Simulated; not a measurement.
# Ti4Ca2O8, PBE: a self-consistent calculation at fixed positions

Program: an electronic-structure code (development build), plane waves with its own PAW datasets. The cell is a slab in vacuum. It was generated, and needn't be a real material.

## Input

Lengths are in Å, energies in eV and positions fractional. Keys for the starting density, mixing and convergence are left out.

```yaml
crystal:
  lattice:
    - [3.172855, 0.0, 0.0]
    - [1.639, -4.882521, 0.0]
    - [0.0, 0.0, 18.689397]
  atoms:
    - { symbol: Ti, position: [0.865822, 0.271389, 0.484708] }
    - { symbol: Ti, position: [0.116365, 0.775512, 0.015556] }
    - { symbol: Ti, position: [0.865402, 0.306746, 0.28229] }
    - { symbol: Ti, position: [0.133995, 0.796182, 0.229229] }
    - { symbol: Ca, position: [0.573035, 0.80945, 0.384674] }
    - { symbol: Ca, position: [0.404652, 0.248488, 0.103137] }
    - { symbol: O, position: [0.588792, 0.962435, 0.526748] }
    - { symbol: O, position: [0.506413, 0.020126, 0.259005] }
    - { symbol: O, position: [0.964861, 0.154336, 0.391327] }
    - { symbol: O, position: [0.034474, 0.965086, 0.112254] }
    - { symbol: O, position: [0.868225, 0.462224, 0.044216] }
    - { symbol: O, position: [0.251381, 0.540237, 0.475587] }
    - { symbol: O, position: [0.79825, 0.457948, 0.197148] }
    - { symbol: O, position: [0.277728, 0.568427, 0.308381] }
kpoints:
  mp_grid: { grid: [6, 4, 1], shift: [0.5, 0.0, 0.0] }
magnetization:
  spin_polarized: false
scf:
  occupations: { method: fermi_dirac }
  lower_state_search: "off"
hamiltonian:
  pseudopotentials: { kind: paw }
  xc: pbe
basis:
  ecutwfc: 420
```

## Result

- Free energy: -18184.4931 eV per cell, -1298.8924 eV per atom (its zero depends on the PAW datasets)
- Energy extrapolated to zero smearing: -18184.3621 eV per cell
- Valence electrons: 116
- k-points at the start of the run: 12
- Spin: not polarised

Electrons near each atom are the smooth valence density's integral over a sphere (radii in Å: Ti 1.40, Ca 1.40, O 0.95). The spheres may overlap, only waves up to 11 Å⁻¹ are summed, and the values aren't ionic charges.

| Atom | Electrons |
|---|---|
| Ti 1 | 11.19 |
| Ti 2 | 10.73 |
| Ti 3 | 11.89 |
| Ti 4 | 11.53 |
| Ca 5 | 8.66 |
| Ca 6 | 9.05 |
| O 7 | 5.41 |
| O 8 | 5.75 |
| O 9 | 5.75 |
| O 10 | 5.70 |
| O 11 | 5.63 |
| O 12 | 5.58 |
| O 13 | 5.74 |
| O 14 | 5.81 |

Long-wave Fourier components of the smooth valence density, as its integral over the cell times exp(-iG·r), in electrons:

| h k l | d, Å | Re | Im |
|---|---|---|---|
| 0 0 1 | 18.689 | -7.09 | -64.2 |
| 0 0 2 | 9.345 | 8.02 | -0.79 |
| 0 0 3 | 6.230 | -1.67 | -5.41 |
| 0 1 0 | 4.883 | 1.02 | -2.10 |
| 0 1 1 | 4.724 | -4.01 | 9.90 |
| 0 1 -1 | 4.724 | -0.04 | 8.61 |
| 0 0 4 | 4.672 | 26.2 | -10.4 |
| 0 1 2 | 4.327 | -1.48 | -2.96 |
| 0 1 -2 | 4.327 | 2.38 | 1.24 |
| 0 1 3 | 3.843 | -8.00 | 11.3 |
| 0 1 -3 | 3.843 | 2.90 | 12.4 |
| 0 0 5 | 3.738 | -9.90 | -19.9 |
| 0 1 4 | 3.376 | -11.8 | 4.33 |
| 0 1 -4 | 3.376 | -4.51 | 4.89 |

This state isn't known to be the ground state.
